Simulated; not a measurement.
# Hg4Cu2Er2, PBE +U: a self-consistent calculation at fixed positions

Program: an electronic-structure code (development build), plane waves with its own PAW datasets. The cell is a known structure type with other elements put in, then strained and with its atoms displaced. It was generated, and needn't be a real material.

## Input

Lengths are in Å, energies in eV and positions fractional. Keys for the starting density, mixing and convergence are left out.

```yaml
crystal:
  lattice:
    - [3.679918, 5.470756, 0.256089]
    - [3.613739, -5.426692, -0.370527]
    - [0.072094, -0.262839, -4.511083]
  atoms:
    - { symbol: Hg, position: [0.618856, 0.762524, 0.768406], spin: 0.0 }
    - { symbol: Hg, position: [0.37928, 0.184439, 0.28814], spin: 0.0 }
    - { symbol: Hg, position: [0.830151, 0.673681, 0.229464], spin: 0.0 }
    - { symbol: Hg, position: [0.201023, 0.395413, 0.755027], spin: 0.0 }
    - { symbol: Cu, position: [0.695135, 0.289103, 0.688646], spin: 1.0 }
    - { symbol: Cu, position: [0.328468, 0.726287, 0.220309], spin: 1.0 }
    - { symbol: Er, position: [0.113024, 0.893087, 0.71209], spin: 3.0 }
    - { symbol: Er, position: [0.914389, 0.184082, 0.248723], spin: 3.0 }
kpoints:
  mp_grid: { grid: [3, 3, 4], shift: [0.0, 0.0, 0.0] }
magnetization:
  spin_polarized: true
scf:
  occupations: { method: fermi_dirac, width: 0.0343 }
hamiltonian:
  pseudopotentials: { kind: paw }
  xc: pbe
  hubbard:
    projectors: all-electron-ortho-atomic
    sites: [{ species: Cu, l: d, u_eff: 2.42 }]
basis:
  ecutwfc: 420
```

## Result

- Free energy: -92678.1353 eV per cell, -11584.7669 eV per atom (its zero depends on the PAW datasets)
- Energy extrapolated to zero smearing: -92678.0972 eV per cell
- Valence electrons: 162
- k-points at the start of the run: 19
- Spin: collinear
- Total spin moment of the cell: about 4.9 μB

Electrons near each atom are the smooth valence density's integral over a sphere (radii in Å: Hg 1.40, Cu 1.40, Er 1.40). The spheres may overlap, only waves up to 11 Å⁻¹ are summed, and the values aren't ionic charges. The spin moments are the program's own, from other spheres that don't overlap.

| Atom | Electrons | Spin moment, μB |
|---|---|---|
| Hg 1 | 18.68 | -0.01 |
| Hg 2 | 18.70 | -0.01 |
| Hg 3 | 18.73 | -0.01 |
| Hg 4 | 18.69 | -0.01 |
| Cu 5 | 18.32 | -0.01 |
| Cu 6 | 18.27 | -0.01 |
| Er 7 | 20.01 | 2.48 |
| Er 8 | 19.93 | 2.48 |

Long-wave Fourier components of the smooth valence density, as its integral over the cell times exp(-iG·r), in electrons:

| h k l | d, Å | Re | Im |
|---|---|---|---|
| 1 0 0 | 6.092 | 5.17 | -3.18 |
| 0 1 0 | 6.008 | 2.42 | 0.93 |
| 1 -1 0 | 5.421 | 4.58 | 0.09 |
| 0 0 1 | 4.487 | -6.66 | -0.94 |
| 0 1 1 | 3.763 | -5.31 | 7.67 |
| 1 0 -1 | 3.679 | 2.19 | 1.51 |
| 1 -1 -1 | 3.671 | 3.85 | 6.03 |
| 1 1 0 | 3.645 | 9.86 | -9.41 |
| 1 0 1 | 3.550 | -2.08 | -3.38 |
| 0 1 -1 | 3.448 | -3.94 | 16.6 |
| 1 -1 1 | 3.275 | 2.86 | 17.7 |
| 2 -1 0 | 3.257 | 10.5 | 0.66 |
| 1 -2 0 | 3.219 | 0.25 | -25.2 |
| 2 0 0 | 3.046 | -25.7 | 4.68 |

This state isn't known to be the ground state. An open f shell has many self-consistent states, and a run often ends in a higher one.
